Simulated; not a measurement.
# SnAuRe, a composed functional: a self-consistent calculation at fixed positions

Program: an electronic-structure code (development build), plane waves with its own PAW datasets. The cell is a known structure type with other elements put in, then strained and with its atoms displaced. It was generated, and needn't be a real material.

## Input

Lengths are in Å, energies in eV and positions fractional. Keys for the starting density, mixing and convergence are left out.

```yaml
crystal:
  lattice:
    - [0.084641, 3.188256, 3.132128]
    - [3.300556, 0.02775, 3.189019]
    - [3.284813, 3.229404, 0.043493]
  atoms:
    - { symbol: Sn, position: [0.994784, 0.969235, 0.026094] }
    - { symbol: Au, position: [0.275152, 0.24228, 0.209254] }
    - { symbol: Re, position: [0.489436, 0.518987, 0.466062] }
kpoints:
  mp_grid: { grid: [5, 5, 5], shift: [0.0, 0.5, 0.0] }
magnetization:
  spin_polarized: false
scf:
  occupations: { method: fermi_dirac }
  lower_state_search: "off"
hamiltonian:
  pseudopotentials: { kind: paw }
  xc:
    exchange: { pbe: { weight: 1.0, kappa: 0.972, mu: 0.1694 } }
    correlation: lda
basis:
  ecutwfc: 420
```

## Result

- Free energy: -30083.6166 eV per cell, -10027.8722 eV per atom (its zero depends on the PAW datasets)
- Energy extrapolated to zero smearing: -30083.5356 eV per cell
- Valence electrons: 48
- k-points at the start of the run: 63
- Spin: not polarised

Electrons near each atom are the smooth valence density's integral over a sphere (radii in Å: Sn 1.40, Au 1.40, Re 1.40). The spheres may overlap, only waves up to 11 Å⁻¹ are summed, and the values aren't ionic charges.

| Atom | Electrons |
|---|---|
| Sn 1 | 12.31 |
| Au 2 | 18.13 |
| Re 3 | 13.41 |

Long-wave Fourier components of the smooth valence density, as its integral over the cell times exp(-iG·r), in electrons:

| h k l | d, Å | Re | Im |
|---|---|---|---|
| 1 1 1 | 3.747 | -2.35 | 12.6 |
| 0 1 0 | 3.705 | 0.10 | -10.6 |
| 0 0 1 | 3.680 | 3.12 | -16.9 |
| 1 0 0 | 3.618 | -2.50 | -13.7 |
| 0 1 1 | 3.249 | 5.64 | -2.67 |
| 1 0 1 | 3.194 | 4.64 | 0.12 |
| 1 1 0 | 3.138 | 4.75 | 2.76 |
| 1 1 2 | 2.303 | 19.7 | 4.92 |
| 1 2 1 | 2.293 | 20.3 | 3.48 |
| 1 -1 0 | 2.254 | 19.8 | -1.67 |
| 0 1 -1 | 2.244 | 19.2 | -1.47 |
| 2 1 1 | 2.233 | 19.7 | 1.70 |
| 1 0 -1 | 2.222 | 18.9 | -2.98 |
| 1 2 2 | 1.978 | 3.77 | -6.79 |

This state isn't known to be the ground state.
